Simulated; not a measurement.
# RbCsPr2Mn2Se6, PBE: a self-consistent calculation at fixed positions

Program: an electronic-structure code (development build), plane waves with its own PAW datasets. The cell is a crystal's, with a point defect. It was generated, and needn't be a real material.

## Input

Lengths are in Å, energies in eV and positions fractional. Keys for the starting density, mixing and convergence are left out.

```yaml
crystal:
  lattice:
    - [4.204407, -0.027805, -0.035119]
    - [2.153938, -7.621679, 0.022914]
    - [0.092352, 0.057204, -11.07382]
  atoms:
    - { symbol: Rb, position: [0.770555, 0.518268, 0.752622] }
    - { symbol: Cs, position: [0.25534, 0.493932, 0.253195] }
    - { symbol: Pr, position: [0.970702, 0.988016, 0.994767] }
    - { symbol: Pr, position: [0.035474, 0.980008, 0.504263] }
    - { symbol: Mn, position: [0.466449, 0.084885, 0.77274] }
    - { symbol: Mn, position: [0.564683, 0.882643, 0.228338] }
    - { symbol: Se, position: [0.352014, 0.226809, 0.964516] }
    - { symbol: Se, position: [0.610354, 0.777794, 0.444574] }
    - { symbol: Se, position: [0.664437, 0.748417, 0.055149] }
    - { symbol: Se, position: [0.38746, 0.255292, 0.549484] }
    - { symbol: Se, position: [0.991865, 0.905546, 0.75766] }
    - { symbol: Se, position: [0.971384, 0.10906, 0.256886] }
kpoints:
  mp_grid: { grid: [5, 3, 2], shift: [0.0, 0.0, 0.0] }
magnetization:
  spin_polarized: false
scf:
  occupations: { method: fermi_dirac }
  lower_state_search: "off"
hamiltonian:
  pseudopotentials: { kind: paw }
  xc: pbe
basis:
  ecutwfc: 420
```

## Result

- Free energy: -63428.8578 eV per cell, -5285.7381 eV per atom (its zero depends on the PAW datasets)
- Energy extrapolated to zero smearing: -63428.3531 eV per cell
- Valence electrons: 170
- k-points at the start of the run: 16
- Spin: not polarised

Electrons near each atom are the smooth valence density's integral over a sphere (radii in Å: Rb 1.40, Cs 1.40, Pr 1.40, Mn 1.40, Se 1.40). The spheres may overlap, only waves up to 11 Å⁻¹ are summed, and the values aren't ionic charges.

| Atom | Electrons |
|---|---|
| Rb 1 | 7.45 |
| Cs 2 | 6.71 |
| Pr 3 | 10.57 |
| Pr 4 | 10.51 |
| Mn 5 | 14.40 |
| Mn 6 | 14.46 |
| Se 7 | 15.14 |
| Se 8 | 15.21 |
| Se 9 | 15.31 |
| Se 10 | 14.94 |
| Se 11 | 15.24 |
| Se 12 | 14.96 |

Long-wave Fourier components of the smooth valence density, as its integral over the cell times exp(-iG·r), in electrons:

| h k l | d, Å | Re | Im |
|---|---|---|---|
| 0 0 1 | 11.072 | 4.43 | -1.53 |
| 0 1 0 | 7.607 | 57.8 | 3.87 |
| 0 1 -1 | 6.301 | -11.7 | -1.50 |
| 0 1 1 | 6.239 | 18.2 | 2.70 |
| 0 0 2 | 5.536 | -1.06 | 1.25 |
| 0 1 -2 | 4.499 | -11.2 | -7.15 |
| 0 1 2 | 4.454 | -7.25 | 2.66 |
| 1 1 0 | 4.066 | -27.5 | 3.14 |
| 1 0 0 | 4.038 | -15.5 | 6.39 |
| 1 1 1 | 3.833 | -28.4 | 1.37 |
| 1 0 1 | 3.817 | 11.7 | 5.64 |
| 0 2 0 | 3.804 | -10.5 | 4.17 |
| 1 1 -1 | 3.800 | 13.0 | 0.88 |
| 1 0 -1 | 3.771 | -8.11 | 2.31 |

This state isn't known to be the ground state.
